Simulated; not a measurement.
# Bi4, r2SCAN: a self-consistent calculation at fixed positions

Program: an electronic-structure code (development build), plane waves with its own PAW datasets. The cell is a known structure type with other elements put in, at an estimated volume. It was generated, and needn't be a real material.

## Input

Lengths are in Å, energies in eV and positions fractional. Keys for the starting density, mixing and convergence are left out.

```yaml
crystal:
  lattice:
    - [1.832939, 3.174741, 0.0]
    - [-1.832939, 3.174741, 0.0]
    - [0.0, 0.0, 11.871365]
  atoms:
    - { symbol: Bi, position: [0.0, 0.0, 0.0] }
    - { symbol: Bi, position: [0.0, 0.0, 0.5] }
    - { symbol: Bi, position: [0.33333, 0.33334, 0.75] }
    - { symbol: Bi, position: [0.66666, 0.66667, 0.25] }
kpoints:
  mp_grid: { grid: [6, 6, 2], shift: [0.0, 0.0, 0.5] }
magnetization:
  spin_polarized: false
scf:
  occupations: { method: fermi_dirac }
  lower_state_search: "off"
hamiltonian:
  pseudopotentials: { kind: paw }
  xc: r2scan
basis:
  ecutwfc: 500
```

## Result

- Free energy: -49643.0170 eV per cell, -12410.7542 eV per atom (its zero depends on the PAW datasets)
- Energy extrapolated to zero smearing: -49642.9724 eV per cell
- Valence electrons: 60
- k-points at the start of the run: 7
- Spin: not polarised

Electrons near each atom are the smooth valence density's integral over a sphere (radii in Å: Bi 1.40). The spheres may overlap, only waves up to 11 Å⁻¹ are summed, and the values aren't ionic charges.

| Atom | Electrons |
|---|---|
| Bi 1 | 12.68 |
| Bi 2 | 12.68 |
| Bi 3 | 12.67 |
| Bi 4 | 12.67 |

Long-wave Fourier components of the smooth valence density, as its integral over the cell times exp(-iG·r), in electrons:

| h k l | d, Å | Re | Im |
|---|---|---|---|
| 1 1 0 | 3.175 | 8.31 | 0.00 |
| 0 1 0 | 3.175 | 8.31 | 0.00 |
| 1 0 0 | 3.175 | 8.31 | 0.00 |
| 0 1 1 | 3.067 | 13.9 | 0.00 |
| 0 1 -1 | 3.067 | -13.9 | 0.00 |
| 1 0 1 | 3.067 | 13.9 | 0.00 |
| 1 0 -1 | 3.067 | -13.9 | 0.00 |
| 1 1 1 | 3.067 | -13.9 | 0.00 |
| 1 1 -1 | 3.067 | 13.9 | 0.00 |
| 0 0 4 | 2.968 | 31.0 | 0.00 |
| 0 1 2 | 2.800 | 21.7 | 0.00 |
| 0 1 -2 | 2.800 | 21.7 | 0.00 |
| 1 0 2 | 2.800 | 21.7 | 0.00 |
| 1 0 -2 | 2.800 | 21.7 | 0.00 |

This state isn't known to be the ground state.
